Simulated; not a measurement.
# Sr2Cu2H2Si2, PBE +U: a self-consistent calculation at fixed positions

Program: an electronic-structure code (development build), plane waves with its own PAW datasets. The cell is a known structure type with other elements put in, at an estimated volume. It was generated, and needn't be a real material.

## Input

Lengths are in Å, energies in eV and positions fractional. Keys for the starting density, mixing and convergence are left out.

```yaml
crystal:
  lattice:
    - [0.0, 7.028038, 0.0]
    - [4.05764, 0.0, 0.0]
    - [0.0, 0.0, 4.846672]
  atoms:
    - { symbol: Sr, position: [0.0, 0.0, 0.0] }
    - { symbol: Sr, position: [0.5, 0.5, 0.0] }
    - { symbol: Cu, position: [0.16665, 0.50005, 0.5494] }
    - { symbol: Cu, position: [0.66665, 5.0e-05, 0.5494] }
    - { symbol: H, position: [0.16665, 0.50005, 0.9031] }
    - { symbol: H, position: [0.66665, 5.0e-05, 0.9031] }
    - { symbol: Si, position: [0.33335, 0.99995, 0.4444] }
    - { symbol: Si, position: [0.83335, 0.49995, 0.4444] }
kpoints:
  mp_grid: { grid: [3, 5, 4], shift: [0.5, 0.0, 0.5] }
magnetization:
  spin_polarized: true
  magnetic_field: -7.01
scf:
  occupations: { method: fermi_dirac }
hamiltonian:
  pseudopotentials: { kind: paw }
  xc: pbe
  hubbard:
    projectors: all-electron-ortho-atomic
    sites: [{ species: Cu, l: d, u_eff: 2.13 }]
basis:
  ecutwfc: 420
```

## Result

- Free energy: -21643.0676 eV per cell, -2705.3834 eV per atom (its zero depends on the PAW datasets)
- Energy extrapolated to zero smearing: -21642.9876 eV per cell
- Valence electrons: 68
- k-points at the start of the run: 30
- Spin: collinear, with every site's spin moment under 0.01 μB

Electrons near each atom are the smooth valence density's integral over a sphere (radii in Å: Sr 1.40, Cu 1.40, H 0.66, Si 1.40). The spheres may overlap, only waves up to 11 Å⁻¹ are summed, and the values aren't ionic charges.

| Atom | Electrons |
|---|---|
| Sr 1 | 8.11 |
| Sr 2 | 8.11 |
| Cu 3 | 18.73 |
| Cu 4 | 18.73 |
| H 5 | 0.66 |
| H 6 | 0.66 |
| Si 7 | 3.21 |
| Si 8 | 3.21 |

Long-wave Fourier components of the smooth valence density, as its integral over the cell times exp(-iG·r), in electrons:

| h k l | d, Å | Re | Im |
|---|---|---|---|
| 0 0 1 | 4.847 | -21.5 | 9.63 |
| 1 1 0 | 3.514 | -6.87 | 25.6 |
| 1 -1 0 | 3.514 | -6.89 | 25.6 |
| 2 0 0 | 3.514 | -6.87 | -25.6 |
| 1 1 1 | 2.845 | 13.7 | -25.4 |
| 1 1 -1 | 2.845 | 31.1 | -16.6 |
| 1 -1 1 | 2.845 | 13.7 | -25.4 |
| 1 -1 -1 | 2.845 | 31.1 | -16.6 |
| 2 0 1 | 2.845 | 31.1 | 16.6 |
| 2 0 -1 | 2.845 | 13.7 | 25.4 |
| 0 0 2 | 2.423 | 28.9 | -13.4 |
| 0 2 0 | 2.029 | 28.7 | -0.01 |
| 3 1 0 | 2.029 | 28.6 | 0.00 |
| 3 -1 0 | 2.029 | 28.6 | 0.02 |

This state isn't known to be the ground state.
